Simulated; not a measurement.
# NaCrSe2, PBE with spin-orbit coupling: a self-consistent calculation at fixed positions

Program: an electronic-structure code (development build), plane waves with its own PAW datasets. The cell is a known structure type with other elements put in, then strained and with its atoms displaced. It was generated, and needn't be a real material.

## Input

Lengths are in Å, energies in eV and positions fractional. Keys for the starting density, mixing and convergence are left out.

```yaml
crystal:
  lattice:
    - [1.885844, 3.270993, 0.008751]
    - [-1.910787, 3.285394, -0.004576]
    - [0.032675, -2.181052, 6.888758]
  atoms:
    - { symbol: Na, position: [0.436209, 0.600379, 0.492464] }
    - { symbol: Cr, position: [0.954509, 0.041522, 0.99129], spin: 3, spin_axis: [-0.07902, -0.90938, 0.40839] }
    - { symbol: Se, position: [0.207915, 0.220281, 0.816281] }
    - { symbol: Se, position: [0.667518, 0.7594, 0.225211] }
kpoints:
  mp_grid: { grid: [6, 6, 3], shift: [0.5, 0.5, 0.0] }
magnetization:
  noncollinear: true
  spin_orbit: true
scf:
  occupations: { method: fermi_dirac, width: 0.0254 }
hamiltonian:
  pseudopotentials: { kind: paw_fr }
  xc: pbe
basis:
  ecutwfc: 420
```

## Result

- Free energy: -15805.0876 eV per cell, -3951.2719 eV per atom (its zero depends on the PAW datasets)
- Energy extrapolated to zero smearing: -15805.0876 eV per cell
- Valence electrons: 55
- k-points at the start of the run: 108
- Spin: spinor wavefunctions
- Total spin moment of the cell: about (1.2, -0.6, 2.7) μB

Electrons near each atom are the smooth valence density's integral over a sphere (radii in Å: Na 1.40, Cr 1.40, Se 1.40). The spheres may overlap, only waves up to 11 Å⁻¹ are summed, and the values aren't ionic charges. The spin moments are the program's own, under a smooth weight round each atom that overlaps its neighbours', so an atom can show some of a neighbour's spin and they needn't add up to the total.

| Atom | Electrons | Spin moment (x, y, z), μB |
|---|---|---|
| Na 1 | 8.32 | 0.00, 0.00, 0.00 |
| Cr 2 | 13.30 | 1.09, -0.52, 2.41 |
| Se 3 | 15.28 | 0.01, 0.00, 0.02 |
| Se 4 | 15.08 | -0.02, 0.01, -0.04 |

Long-wave Fourier components of the smooth valence density, as the integral over the cell of the density times exp(-iG·r), in electrons:

| h k l | d, Å | Re | Im |
|---|---|---|---|
| 0 0 1 | 6.890 | 12.7 | -0.83 |
| 0 0 2 | 3.445 | -2.30 | 6.94 |
| 0 1 0 | 3.252 | 6.78 | 1.71 |
| 1 0 0 | 3.238 | 0.43 | -1.02 |
| 1 1 -1 | 3.237 | -2.14 | -1.93 |
| 0 1 -1 | 3.145 | -5.87 | -11.3 |
| 1 1 0 | 3.126 | -3.95 | -11.2 |
| 1 0 -1 | 3.116 | -3.50 | -6.53 |
| 1 0 1 | 2.775 | 32.4 | 10.6 |
| 0 1 1 | 2.772 | 34.4 | -6.72 |
| 1 1 -2 | 2.767 | 28.0 | 8.56 |
| 0 1 -2 | 2.584 | -8.72 | -2.95 |
| 1 1 1 | 2.570 | -3.00 | -0.03 |
| 1 0 -2 | 2.558 | -4.32 | -5.50 |

This state isn't known to be the ground state.
